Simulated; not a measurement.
# O4Cl2Cd2Bi2, PBE: a self-consistent calculation at fixed positions

Program: an electronic-structure code (development build), plane waves with its own PAW datasets. The cell matches entry 2012362 of the Crystallography Open Database, at 1.009 times its volume per atom.

## Input

Lengths are in Å, energies in eV and positions fractional. Keys for the starting density, mixing and convergence are left out.

```yaml
crystal:
  lattice:
    - [7.609531, 0.0, 0.0]
    - [0.0, 4.151556, 0.0]
    - [-1.214528, 0.0, 5.954144]
  atoms:
    - { symbol: O, position: [0.864, 0.25, 0.513] }
    - { symbol: O, position: [0.136, 0.75, 0.487] }
    - { symbol: O, position: [0.4, 0.25, 0.555] }
    - { symbol: O, position: [0.6, 0.75, 0.445] }
    - { symbol: Cl, position: [0.8182, 0.75, 0.036] }
    - { symbol: Cl, position: [0.1818, 0.25, 0.964] }
    - { symbol: Cd, position: [0.9092, 0.75, 0.6637] }
    - { symbol: Cd, position: [0.0908, 0.25, 0.3363] }
    - { symbol: Bi, position: [0.5954, 0.25, 0.3101] }
    - { symbol: Bi, position: [0.4046, 0.75, 0.6899] }
kpoints:
  mp_grid: { grid: [3, 4, 3], shift: [0.0, 0.5, 0.0] }
magnetization:
  spin_polarized: false
scf:
  occupations: { method: fermi_dirac }
  lower_state_search: "off"
hamiltonian:
  pseudopotentials: { kind: paw }
  xc: pbe
basis:
  ecutwfc: 420
```

## Result

- Free energy: -45732.5255 eV per cell, -4573.2526 eV per atom (its zero depends on the PAW datasets)
- Energy extrapolated to zero smearing: -45732.5255 eV per cell
- Valence electrons: 108
- k-points at the start of the run: 10
- Spin: not polarised

Electrons near each atom are the smooth valence density's integral over a sphere (radii in Å: O 0.95, Cl 1.28, Cd 1.40, Bi 1.40). The spheres may overlap, only waves up to 11 Å⁻¹ are summed, and the values aren't ionic charges.

| Atom | Electrons |
|---|---|
| O 1 | 5.64 |
| O 2 | 5.64 |
| O 3 | 5.66 |
| O 4 | 5.66 |
| Cl 5 | 6.22 |
| Cl 6 | 6.22 |
| Cd 7 | 18.71 |
| Cd 8 | 18.71 |
| Bi 9 | 12.75 |
| Bi 10 | 12.75 |

Long-wave Fourier components of the smooth valence density, as the integral over the cell of the density times exp(-iG·r), in electrons:

| h k l | d, Å | Re | Im |
|---|---|---|---|
| 1 0 0 | 7.456 | 13.0 | 0.00 |
| 0 0 1 | 5.954 | -37.6 | 0.00 |
| 1 0 -1 | 5.185 | -2.21 | 0.00 |
| 1 0 1 | 4.256 | -2.97 | 0.00 |
| 2 0 0 | 3.728 | 15.3 | 0.00 |
| 1 1 0 | 3.627 | -12.1 | 0.00 |
| 1 -1 0 | 3.627 | 12.1 | 0.00 |
| 2 0 -1 | 3.489 | 25.4 | 0.00 |
| 0 1 1 | 3.405 | -35.4 | 0.00 |
| 0 1 -1 | 3.405 | 35.4 | 0.00 |
| 1 1 -1 | 3.241 | 4.24 | 0.00 |
| 1 -1 -1 | 3.241 | -4.24 | 0.00 |
| 1 0 -2 | 2.977 | -5.58 | 0.00 |
| 0 0 2 | 2.977 | -1.87 | 0.00 |

This state isn't known to be the ground state.
